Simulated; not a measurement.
# Si4Re4La2, a composed functional: a self-consistent calculation at fixed positions

Program: an electronic-structure code (development build), plane waves with its own PAW datasets. The cell is disordered. It was generated, and needn't be a real material.

## Input

Lengths are in Å, energies in eV and positions fractional. Keys for the starting density, mixing and convergence are left out.

```yaml
crystal:
  lattice:
    - [5.099444, 1.013822, 0.964687]
    - [-0.465711, 6.041575, -0.620324]
    - [0.627518, -0.229497, 6.115238]
  atoms:
    - { symbol: Si, position: [0.964944, 0.297531, 0.218625] }
    - { symbol: Si, position: [0.14233, 0.572758, 0.630734] }
    - { symbol: Re, position: [0.443155, 0.282997, 0.006035] }
    - { symbol: Re, position: [0.53903, 0.538868, 0.33946] }
    - { symbol: Re, position: [0.792709, 0.347572, 0.637445] }
    - { symbol: Re, position: [0.963791, 0.702405, 0.37025] }
    - { symbol: La, position: [0.350138, 0.812477, 0.922495] }
    - { symbol: La, position: [0.546966, 0.044481, 0.358808] }
    - { symbol: Si, position: [0.075074, 0.388704, 0.886401] }
    - { symbol: Si, position: [0.89369, 0.079586, 0.896429] }
kpoints:
  mp_grid: { grid: [4, 3, 3], shift: [0.5, 0.5, 0.0] }
magnetization:
  spin_polarized: false
scf:
  occupations: { method: fermi_dirac }
  lower_state_search: "off"
hamiltonian:
  pseudopotentials: { kind: paw }
  xc:
    exchange: { pbe: { weight: 1.0, kappa: 0.745, mu: 0.2193 } }
    correlation: { pbe: { weight: 1.0, beta: 0.0362 } }
basis:
  ecutwfc: 420
```

## Result

- Free energy: -58638.0956 eV per cell, -5863.8096 eV per atom (its zero depends on the PAW datasets)
- Energy extrapolated to zero smearing: -58637.9560 eV per cell
- Valence electrons: 98
- k-points at the start of the run: 18
- Spin: not polarised

Electrons near each atom are the smooth valence density's integral over a sphere (radii in Å: Si 1.40, Re 1.40, La 1.40). The spheres may overlap, only waves up to 11 Å⁻¹ are summed, and the values aren't ionic charges.

| Atom | Electrons |
|---|---|
| Si 1 | 4.29 |
| Si 2 | 4.48 |
| Re 3 | 14.05 |
| Re 4 | 13.94 |
| Re 5 | 13.92 |
| Re 6 | 13.78 |
| La 7 | 8.45 |
| La 8 | 8.50 |
| Si 9 | 4.51 |
| Si 10 | 3.88 |

Long-wave Fourier components of the smooth valence density, as its integral over the cell times exp(-iG·r), in electrons:

| h k l | d, Å | Re | Im |
|---|---|---|---|
| 0 1 0 | 5.963 | -18.2 | -7.11 |
| 0 0 1 | 5.822 | -5.87 | -10.4 |
| 1 0 0 | 5.034 | -10.9 | 8.07 |
| 0 1 -1 | 4.601 | -1.24 | -12.7 |
| 1 0 1 | 4.514 | -9.74 | -10.3 |
| 1 1 0 | 4.154 | 6.89 | 4.67 |
| 0 1 1 | 3.834 | 19.4 | -7.31 |
| 1 -1 1 | 3.617 | -0.30 | -9.89 |
| 1 -1 0 | 3.599 | -7.76 | -14.7 |
| 1 1 1 | 3.581 | 8.70 | 9.54 |
| 1 0 -1 | 3.355 | -10.2 | -21.4 |
| 1 1 -1 | 3.212 | -10.4 | -0.81 |
| 0 2 0 | 2.981 | -8.81 | 2.94 |
| 1 0 2 | 2.915 | -1.60 | -12.6 |

This state isn't known to be the ground state.
